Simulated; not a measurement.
# F6VHf, r2SCAN: a self-consistent calculation at fixed positions

Program: an electronic-structure code (development build), plane waves with its own PAW datasets. The cell is strained, with displaced atoms. It was generated, and needn't be a real material.

## Input

Lengths are in Å, energies in eV and positions fractional. Keys for the starting density, mixing and convergence are left out.

```yaml
crystal:
  lattice:
    - [-0.073788, 4.296456, 4.188808]
    - [4.112712, 0.128902, 3.986118]
    - [4.012166, 3.99322, 0.229448]
  atoms:
    - { symbol: F, position: [0.254584, 0.246712, 0.76736] }
    - { symbol: F, position: [0.716731, 0.765176, 0.286162] }
    - { symbol: F, position: [0.765184, 0.235308, 0.235498] }
    - { symbol: F, position: [0.258793, 0.732919, 0.764328] }
    - { symbol: F, position: [0.233772, 0.767965, 0.236576] }
    - { symbol: F, position: [0.781899, 0.23376, 0.75514] }
    - { symbol: V, position: [0.497045, 0.483736, 0.499217] }
    - { symbol: Hf, position: [0.980731, 0.020935, 0.014005] }
kpoints:
  mp_grid: { grid: [4, 4, 4], shift: [0.5, 0.5, 0.0] }
magnetization:
  spin_polarized: true
scf:
  occupations: { method: fermi_dirac, width: 0.038 }
hamiltonian:
  pseudopotentials: { kind: paw }
  xc: r2scan
basis:
  ecutwfc: 500
```

## Result

- Free energy: -23519.4379 eV per cell, -2939.9297 eV per atom (its zero depends on the PAW datasets)
- Energy extrapolated to zero smearing: -23519.4379 eV per cell
- Valence electrons: 81
- k-points at the start of the run: 32
- Spin: collinear
- Total spin moment of the cell: about 3.0 μB

Electrons near each atom are the smooth valence density's integral over a sphere (radii in Å: F 0.96, V 1.40, Hf 1.40). The spheres may overlap, only waves up to 11 Å⁻¹ are summed, and the values aren't ionic charges. The spin moments are the program's own, from other spheres that don't overlap.

| Atom | Electrons | Spin moment, μB |
|---|---|---|
| F 1 | 6.83 | 0.02 |
| F 2 | 6.79 | 0.01 |
| F 3 | 6.90 | 0.01 |
| F 4 | 6.74 | 0.01 |
| F 5 | 6.80 | 0.01 |
| F 6 | 6.83 | 0.00 |
| V 7 | 12.26 | 2.11 |
| Hf 8 | 24.94 | 0.01 |

Long-wave Fourier components of the smooth valence density, as its integral over the cell times exp(-iG·r), in electrons:

| h k l | d, Å | Re | Im |
|---|---|---|---|
| 1 0 0 | 4.896 | 11.4 | 2.01 |
| 1 1 1 | 4.784 | 13.0 | -3.30 |
| 0 1 0 | 4.575 | 12.6 | -3.68 |
| 0 0 1 | 4.428 | 11.7 | -1.68 |
| 0 1 1 | 4.096 | 41.7 | -6.87 |
| 1 0 1 | 4.060 | 42.5 | -0.73 |
| 1 1 0 | 3.956 | 41.8 | -0.07 |
| 2 1 1 | 2.998 | 14.9 | 2.17 |
| 1 -1 0 | 2.948 | 14.2 | 7.36 |
| 1 2 1 | 2.860 | 13.7 | -2.08 |
| 1 0 -1 | 2.831 | 14.2 | 0.91 |
| 1 1 2 | 2.823 | 13.5 | -5.25 |
| 0 1 -1 | 2.692 | 13.6 | 0.04 |
| 2 0 1 | 2.550 | 1.99 | 2.40 |

This state isn't known to be the ground state.
